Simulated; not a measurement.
# ISnIr, PBE: a self-consistent calculation at fixed positions

Program: an electronic-structure code (development build), plane waves with its own PAW datasets. The cell is a known structure type with other elements put in, then strained and with its atoms displaced. It was generated, and needn't be a real material.

## Input

Lengths are in Å, energies in eV and positions fractional. Keys for the starting density, mixing and convergence are left out.

```yaml
crystal:
  lattice:
    - [-0.029071, 3.456475, 3.525785]
    - [3.499417, 0.000591, 3.496123]
    - [3.46826, 3.395655, 0.031749]
  atoms:
    - { symbol: I, position: [0.934899, 0.031695, 0.046797] }
    - { symbol: Sn, position: [0.196014, 0.31454, 0.232308] }
    - { symbol: Ir, position: [0.462784, 0.593199, 0.446785] }
kpoints:
  mp_grid: { grid: [5, 5, 5], shift: [0.5, 0.5, 0.5] }
magnetization:
  spin_polarized: false
scf:
  occupations: { method: fermi_dirac }
  lower_state_search: "off"
hamiltonian:
  pseudopotentials: { kind: paw }
  xc: pbe
basis:
  ecutwfc: 420
```

## Result

- Free energy: -25469.2851 eV per cell, -8489.7617 eV per atom (its zero depends on the PAW datasets)
- Energy extrapolated to zero smearing: -25469.2398 eV per cell
- Valence electrons: 48
- k-points at the start of the run: 63
- Spin: not polarised

Electrons near each atom are the smooth valence density's integral over a sphere (radii in Å: I 1.40, Sn 1.40, Ir 1.40). The spheres may overlap, only waves up to 11 Å⁻¹ are summed, and the values aren't ionic charges.

| Atom | Electrons |
|---|---|
| I 1 | 15.03 |
| Sn 2 | 12.16 |
| Ir 3 | 15.62 |

Long-wave Fourier components of the smooth valence density, as its integral over the cell times exp(-iG·r), in electrons:

| h k l | d, Å | Re | Im |
|---|---|---|---|
| 1 0 0 | 4.056 | 2.47 | -7.43 |
| 1 1 1 | 4.011 | -0.66 | 9.12 |
| 0 1 0 | 4.010 | -2.27 | -4.68 |
| 0 0 1 | 3.962 | 1.10 | -17.4 |
| 0 1 1 | 3.498 | 12.2 | -5.55 |
| 1 1 0 | 3.495 | 12.6 | -0.96 |
| 1 0 1 | 3.425 | 12.4 | 3.39 |
| 1 2 1 | 2.473 | 20.9 | -9.23 |
| 1 0 -1 | 2.471 | 20.8 | 6.13 |
| 1 -1 0 | 2.469 | 17.2 | 15.1 |
| 2 1 1 | 2.468 | 21.9 | 6.89 |
| 1 1 2 | 2.426 | 21.5 | 0.42 |
| 0 1 -1 | 2.425 | 18.6 | -8.65 |
| 1 -1 -1 | 2.118 | -4.55 | 7.03 |

This state isn't known to be the ground state.
